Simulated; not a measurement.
# Pd4Pb2As4, a composed functional: a self-consistent calculation at fixed positions

Program: an electronic-structure code (development build), plane waves with its own PAW datasets. The cell is a known structure type with other elements put in, at an estimated volume. It was generated, and needn't be a real material.

## Input

Lengths are in Å, energies in eV and positions fractional. Keys for the starting density, mixing and convergence are left out.

```yaml
crystal:
  lattice:
    - [3.274243, 0.0, 0.0]
    - [1.637121, -5.752233, 0.0]
    - [0.0, 0.0, -11.349576]
  atoms:
    - { symbol: Pd, position: [0.22403, 0.55194, 0.75] }
    - { symbol: Pd, position: [0.77597, 0.44806, 0.25] }
    - { symbol: Pd, position: [0.0, 0.0, 0.0] }
    - { symbol: Pd, position: [0.0, 0.0, 0.5] }
    - { symbol: Pb, position: [0.47665, 0.0467, 0.75] }
    - { symbol: Pb, position: [0.52335, 0.9533, 0.25] }
    - { symbol: As, position: [0.20138, 0.59724, 0.95605] }
    - { symbol: As, position: [0.79862, 0.40276, 0.45605] }
    - { symbol: As, position: [0.79862, 0.40276, 0.04395] }
    - { symbol: As, position: [0.20138, 0.59724, 0.54395] }
kpoints:
  mp_grid: { grid: [6, 3, 2], shift: [0.5, 0.5, 0.0] }
magnetization:
  spin_polarized: false
scf:
  occupations: { method: gaussian, width: 0.0196 }
  lower_state_search: "off"
hamiltonian:
  pseudopotentials: { kind: paw }
  xc: { exchange: r2scan, correlation: pbesol }
basis:
  ecutwfc: 500
```

## Result

- Free energy: -71327.5614 eV per cell, -7132.7561 eV per atom (its zero depends on the PAW datasets)
- Energy extrapolated to zero smearing: -71327.5614 eV per cell
- Valence electrons: 160
- k-points at the start of the run: 18
- Spin: not polarised

Electrons near each atom are the smooth valence density's integral over a sphere (radii in Å: Pd 1.40, Pb 1.40, As 1.40). The spheres may overlap, only waves up to 11 Å⁻¹ are summed, and the values aren't ionic charges.

| Atom | Electrons |
|---|---|
| Pd 1 | 17.40 |
| Pd 2 | 17.40 |
| Pd 3 | 17.35 |
| Pd 4 | 17.35 |
| Pb 5 | 11.89 |
| Pb 6 | 11.89 |
| As 7 | 14.75 |
| As 8 | 14.75 |
| As 9 | 14.75 |
| As 10 | 14.75 |

Long-wave Fourier components of the smooth valence density, as its integral over the cell times exp(-iG·r), in electrons:

| h k l | d, Å | Re | Im |
|---|---|---|---|
| 0 1 0 | 5.752 | -19.7 | 0.00 |
| 0 0 2 | 5.675 | 22.1 | 0.00 |
| 0 1 1 | 5.131 | -11.5 | 0.00 |
| 0 1 -1 | 5.131 | 11.5 | 0.00 |
| 0 1 2 | 4.040 | 3.67 | 0.00 |
| 0 1 -2 | 4.040 | 3.67 | 0.00 |
| 0 1 3 | 3.161 | -14.2 | 0.00 |
| 0 1 -3 | 3.161 | 14.2 | 0.00 |
| 1 0 0 | 3.149 | 25.3 | 0.00 |
| 1 1 0 | 3.149 | 25.3 | 0.00 |
| 1 0 1 | 3.034 | 36.0 | 0.00 |
| 1 0 -1 | 3.034 | -36.0 | 0.00 |
| 1 1 1 | 3.034 | -36.0 | 0.00 |
| 1 1 -1 | 3.034 | 36.0 | 0.00 |

This state isn't known to be the ground state.
